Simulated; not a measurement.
# Ge4N4O2, PBE: a self-consistent calculation at fixed positions

Program: an electronic-structure code (development build), plane waves with its own PAW datasets. The cell is strained, with displaced atoms. It was generated, and needn't be a real material.

## Input

Lengths are in Å, energies in eV and positions fractional. Keys for the starting density, mixing and convergence are left out.

```yaml
crystal:
  lattice:
    - [4.681026, 2.795076, -0.036732]
    - [4.707921, -2.838664, -0.069315]
    - [0.058083, -0.028923, -4.965772]
  atoms:
    - { symbol: Ge, position: [0.351533, 0.961905, 0.610435] }
    - { symbol: Ge, position: [0.697234, 0.990275, 0.153244] }
    - { symbol: Ge, position: [0.969294, 0.697309, 0.652218] }
    - { symbol: Ge, position: [0.04041, 0.31796, 0.159701] }
    - { symbol: "N", position: [0.338558, 0.0549, 0.275025] }
    - { symbol: "N", position: [0.712426, 0.908628, 0.771044] }
    - { symbol: "N", position: [0.958616, 0.630785, 0.280618] }
    - { symbol: "N", position: [0.064008, 0.303336, 0.789703] }
    - { symbol: O, position: [0.241166, 0.732925, 0.805857] }
    - { symbol: O, position: [0.729679, 0.307589, 0.255957] }
kpoints:
  mp_grid: { grid: [4, 4, 4], shift: [0.0, 0.5, 0.0] }
magnetization:
  spin_polarized: false
scf:
  occupations: { method: fermi_dirac }
  lower_state_search: "off"
hamiltonian:
  pseudopotentials: { kind: paw }
  xc: pbe
basis:
  ecutwfc: 420
```

## Result

- Free energy: -19844.9079 eV per cell, -1984.4908 eV per atom (its zero depends on the PAW datasets)
- Energy extrapolated to zero smearing: -19844.9078 eV per cell
- Valence electrons: 88
- k-points at the start of the run: 32
- Spin: not polarised

Electrons near each atom are the smooth valence density's integral over a sphere (radii in Å: Ge 1.40, N 1.02, O 0.95). The spheres may overlap, only waves up to 11 Å⁻¹ are summed, and the values aren't ionic charges.

| Atom | Electrons |
|---|---|
| Ge 1 | 13.91 |
| Ge 2 | 13.66 |
| Ge 3 | 15.30 |
| Ge 4 | 15.19 |
| N 5 | 5.34 |
| N 6 | 5.49 |
| N 7 | 5.19 |
| N 8 | 4.92 |
| O 9 | 5.71 |
| O 10 | 5.68 |

Long-wave Fourier components of the smooth valence density, as the integral over the cell of the density times exp(-iG·r), in electrons:

| h k l | d, Å | Re | Im |
|---|---|---|---|
| 0 0 1 | 4.965 | -0.91 | -2.62 |
| 0 1 0 | 4.850 | 15.0 | 4.06 |
| 1 0 0 | 4.811 | 16.5 | 0.87 |
| 1 1 0 | 4.693 | -24.5 | 0.03 |
| 0 1 1 | 3.507 | -25.1 | -10.1 |
| 1 0 1 | 3.458 | 16.9 | 8.32 |
| 1 0 -1 | 3.451 | -11.3 | 7.29 |
| 1 1 1 | 3.450 | -0.35 | 5.69 |
| 0 1 -1 | 3.432 | 20.4 | -12.1 |
| 1 1 -1 | 3.372 | 4.15 | 0.49 |
| 1 -1 0 | 2.817 | -21.4 | 1.37 |
| 1 2 0 | 2.746 | -26.3 | 0.14 |
| 2 1 0 | 2.725 | -31.2 | 3.35 |
| 0 0 2 | 2.482 | -25.8 | -25.3 |

This state isn't known to be the ground state.
